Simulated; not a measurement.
# ZrF6Cs2Rh, BLYP: a self-consistent calculation at fixed positions

Program: an electronic-structure code (development build), plane waves with its own PAW datasets. The cell is a crystal's, with a point defect. It was generated, and needn't be a real material.

## Input

Lengths are in Å, energies in eV and positions fractional. Keys for the starting density, mixing and convergence are left out.

```yaml
crystal:
  lattice:
    - [3.264406, 5.656466, -0.024679]
    - [-3.246652, 5.646216, -0.001891]
    - [-0.017812, -0.01199, 5.116344]
  atoms:
    - { symbol: Zr, position: [0.007214, 0.981668, 0.008219] }
    - { symbol: F, position: [0.148827, 0.680483, 0.188228] }
    - { symbol: F, position: [0.152155, 0.165305, 0.217947] }
    - { symbol: F, position: [0.687557, 0.153199, 0.181788] }
    - { symbol: F, position: [0.850671, 0.320624, 0.809045] }
    - { symbol: F, position: [0.318869, 0.83772, 0.80242] }
    - { symbol: F, position: [0.832967, 0.833914, 0.807062] }
    - { symbol: Cs, position: [0.350089, 0.323387, 0.707579] }
    - { symbol: Cs, position: [0.644176, 0.675437, 0.305765] }
    - { symbol: Rh, position: [0.113348, 0.907565, 0.497382] }
kpoints:
  mp_grid: { grid: [3, 3, 4], shift: [0.0, 0.5, 0.0] }
magnetization:
  spin_polarized: false
scf:
  occupations: { method: fermi_dirac }
  lower_state_search: "off"
hamiltonian:
  pseudopotentials: { kind: paw }
  xc: blyp
basis:
  ecutwfc: 420
```

## Result

- Free energy: -26865.9777 eV per cell, -2686.5978 eV per atom (its zero depends on the PAW datasets)
- Energy extrapolated to zero smearing: -26865.8771 eV per cell
- Valence electrons: 89
- k-points at the start of the run: 19
- Spin: not polarised

Electrons near each atom are the smooth valence density's integral over a sphere (radii in Å: Zr 1.40, F 0.96, Cs 1.40, Rh 1.40). The spheres may overlap, only waves up to 11 Å⁻¹ are summed, and the values aren't ionic charges.

| Atom | Electrons |
|---|---|
| Zr 1 | 10.61 |
| F 2 | 6.79 |
| F 3 | 6.70 |
| F 4 | 6.73 |
| F 5 | 6.69 |
| F 6 | 6.80 |
| F 7 | 6.71 |
| Cs 8 | 6.69 |
| Cs 9 | 6.70 |
| Rh 10 | 16.44 |

Long-wave Fourier components of the smooth valence density, as its integral over the cell times exp(-iG·r), in electrons:

| h k l | d, Å | Re | Im |
|---|---|---|---|
| 1 1 0 | 5.651 | 25.8 | -1.70 |
| 1 0 0 | 5.649 | 22.5 | -9.57 |
| 0 1 0 | 5.634 | 24.1 | 9.24 |
| 0 0 1 | 5.116 | 4.15 | -0.51 |
| 1 0 -1 | 3.808 | 4.12 | 10.3 |
| 1 1 -1 | 3.802 | -2.60 | 4.80 |
| 0 1 1 | 3.795 | -1.61 | -6.98 |
| 1 1 1 | 3.784 | 0.32 | 2.80 |
| 0 1 -1 | 3.781 | 1.77 | -4.92 |
| 1 0 1 | 3.776 | -0.27 | 7.77 |
| 2 1 0 | 3.265 | 9.69 | -9.13 |
| 1 2 0 | 3.256 | 12.3 | 6.29 |
| 1 -1 0 | 3.256 | 5.26 | -10.9 |
| 2 2 0 | 2.826 | -3.99 | -2.71 |

This state isn't known to be the ground state.
